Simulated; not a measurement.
# NaLi5Ge4, PBE: a self-consistent calculation at fixed positions

Program: an electronic-structure code (development build), plane waves with its own PAW datasets. The cell is a known structure type with other elements put in, then strained and with its atoms displaced. It was generated, and needn't be a real material.

## Input

Lengths are in Å, energies in eV and positions fractional. Keys for the starting density, mixing and convergence are left out.

```yaml
crystal:
  lattice:
    - [4.532484, -0.001864, 0.00208]
    - [-2.267856, 3.863069, 0.028479]
    - [-2.262111, 1.364827, 10.204571]
  atoms:
    - { symbol: Na, position: [0.488938, 0.4285, 0.506404] }
    - { symbol: Li, position: [0.556806, 0.441094, 0.771507] }
    - { symbol: Li, position: [0.950028, 0.065571, 0.822348] }
    - { symbol: Ge, position: [0.778676, 0.198471, 0.32636] }
    - { symbol: Ge, position: [0.652653, 0.334279, 0.051834] }
    - { symbol: Li, position: [0.873674, 0.191802, 0.555969] }
    - { symbol: Ge, position: [0.253399, 0.772513, 0.656209] }
    - { symbol: Li, position: [0.104476, 0.917203, 0.154098] }
    - { symbol: Ge, position: [0.307092, 0.695901, 0.930488] }
    - { symbol: Li, position: [0.117003, 0.858117, 0.424807] }
kpoints:
  mp_grid: { grid: [5, 5, 2], shift: [0.5, 0.0, 0.5] }
magnetization:
  spin_polarized: false
scf:
  occupations: { method: fermi_dirac }
  lower_state_search: "off"
hamiltonian:
  pseudopotentials: { kind: paw }
  xc: pbe
basis:
  ecutwfc: 420
```

## Result

- Free energy: -19690.1394 eV per cell, -1969.0139 eV per atom (its zero depends on the PAW datasets)
- Energy extrapolated to zero smearing: -19690.0735 eV per cell
- Valence electrons: 80
- k-points at the start of the run: 25
- Spin: not polarised

Electrons near each atom are the smooth valence density's integral over a sphere (radii in Å: Na 1.40, Li 1.40, Ge 1.40). The spheres may overlap, only waves up to 11 Å⁻¹ are summed, and the values aren't ionic charges.

| Atom | Electrons |
|---|---|
| Na 1 | 8.50 |
| Li 2 | 2.79 |
| Li 3 | 2.62 |
| Ge 4 | 12.74 |
| Ge 5 | 12.70 |
| Li 6 | 2.96 |
| Ge 7 | 12.92 |
| Li 8 | 2.60 |
| Ge 9 | 12.70 |
| Li 10 | 2.91 |

Long-wave Fourier components of the smooth valence density, as its integral over the cell times exp(-iG·r), in electrons:

| h k l | d, Å | Re | Im |
|---|---|---|---|
| 0 0 1 | 10.195 | 0.57 | 3.65 |
| 0 0 2 | 5.097 | 12.1 | 0.69 |
| 1 -1 -1 | 3.882 | -2.47 | -2.35 |
| 1 0 0 | 3.880 | -10.9 | -1.85 |
| 0 1 0 | 3.824 | -6.81 | -2.65 |
| 1 -1 0 | 3.782 | -23.5 | -3.70 |
| 1 0 -1 | 3.778 | -26.4 | 3.85 |
| 0 1 1 | 3.758 | -26.2 | -1.04 |
| 1 0 1 | 3.492 | 17.4 | -3.06 |
| 1 -1 -2 | 3.491 | 19.8 | -6.43 |
| 0 1 -1 | 3.426 | 16.1 | 6.37 |
| 0 0 3 | 3.398 | 16.2 | 2.78 |
| 0 1 2 | 3.288 | -9.84 | 0.40 |
| 1 -1 1 | 3.285 | -8.67 | -2.76 |

This state isn't known to be the ground state.
